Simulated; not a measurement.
# Bi2O4BrTb, a composed functional: a self-consistent calculation at fixed positions

Program: an electronic-structure code (development build), plane waves with its own PAW datasets. The cell is a known structure type with other elements put in, at an estimated volume. It was generated, and needn't be a real material.

## Input

Lengths are in Å, energies in eV and positions fractional. Keys for the starting density, mixing and convergence are left out.

```yaml
crystal:
  lattice:
    - [3.831775, 0.0, 0.0]
    - [0.0, 3.831775, 0.0]
    - [0.0, 0.0, 9.075623]
  atoms:
    - { symbol: Bi, position: [0.5, 0.5, 0.7285] }
    - { symbol: Bi, position: [0.5, 0.5, 0.2715] }
    - { symbol: O, position: [0.5, 0.0, 0.85] }
    - { symbol: O, position: [0.0, 0.5, 0.85] }
    - { symbol: O, position: [0.5, 0.0, 0.15] }
    - { symbol: O, position: [0.0, 0.5, 0.15] }
    - { symbol: Br, position: [0.0, 0.0, 0.5] }
    - { symbol: Tb, position: [0.0, 0.0, 0.0] }
kpoints:
  mp_grid: { grid: [5, 5, 2], shift: [0.5, 0.5, 0.0] }
magnetization:
  spin_polarized: false
scf:
  occupations: { method: fermi_dirac }
  lower_state_search: "off"
hamiltonian:
  pseudopotentials: { kind: paw }
  xc: { exchange: b88, correlation: lyp }
basis:
  ecutwfc: 420
```

## Result

- Free energy: -39888.0435 eV per cell, -4986.0054 eV per atom (its zero depends on the PAW datasets)
- Energy extrapolated to zero smearing: -39887.8140 eV per cell
- Valence electrons: 80
- k-points at the start of the run: 12
- Spin: not polarised

Electrons near each atom are the smooth valence density's integral over a sphere (radii in Å: Bi 1.40, O 0.95, Br 1.40, Tb 1.40). The spheres may overlap, only waves up to 11 Å⁻¹ are summed, and the values aren't ionic charges.

| Atom | Electrons |
|---|---|
| Bi 1 | 12.80 |
| Bi 2 | 12.80 |
| O 3 | 5.74 |
| O 4 | 5.74 |
| O 5 | 5.74 |
| O 6 | 5.74 |
| Br 7 | 6.12 |
| Tb 8 | 16.98 |

Long-wave Fourier components of the smooth valence density, as its integral over the cell times exp(-iG·r), in electrons:

| h k l | d, Å | Re | Im |
|---|---|---|---|
| 0 0 1 | 9.076 | 21.4 | 0.00 |
| 0 0 2 | 4.538 | -7.87 | 0.00 |
| 0 1 0 | 3.832 | -1.54 | 0.00 |
| 1 0 0 | 3.832 | -1.54 | 0.00 |
| 0 1 1 | 3.530 | 11.9 | 0.00 |
| 0 1 -1 | 3.530 | 11.9 | 0.00 |
| 1 0 1 | 3.530 | 11.9 | 0.00 |
| 1 0 -1 | 3.530 | 11.9 | 0.00 |
| 0 0 3 | 3.025 | -2.29 | 0.00 |
| 0 1 2 | 2.928 | 28.9 | 0.00 |
| 0 1 -2 | 2.928 | 28.9 | 0.00 |
| 1 0 2 | 2.928 | 28.9 | 0.00 |
| 1 0 -2 | 2.928 | 28.9 | 0.00 |
| 1 1 0 | 2.709 | 10.1 | 0.00 |

A later search on this cell and these settings reached a state 1.2 meV per atom lower, so the state above isn't the ground state.
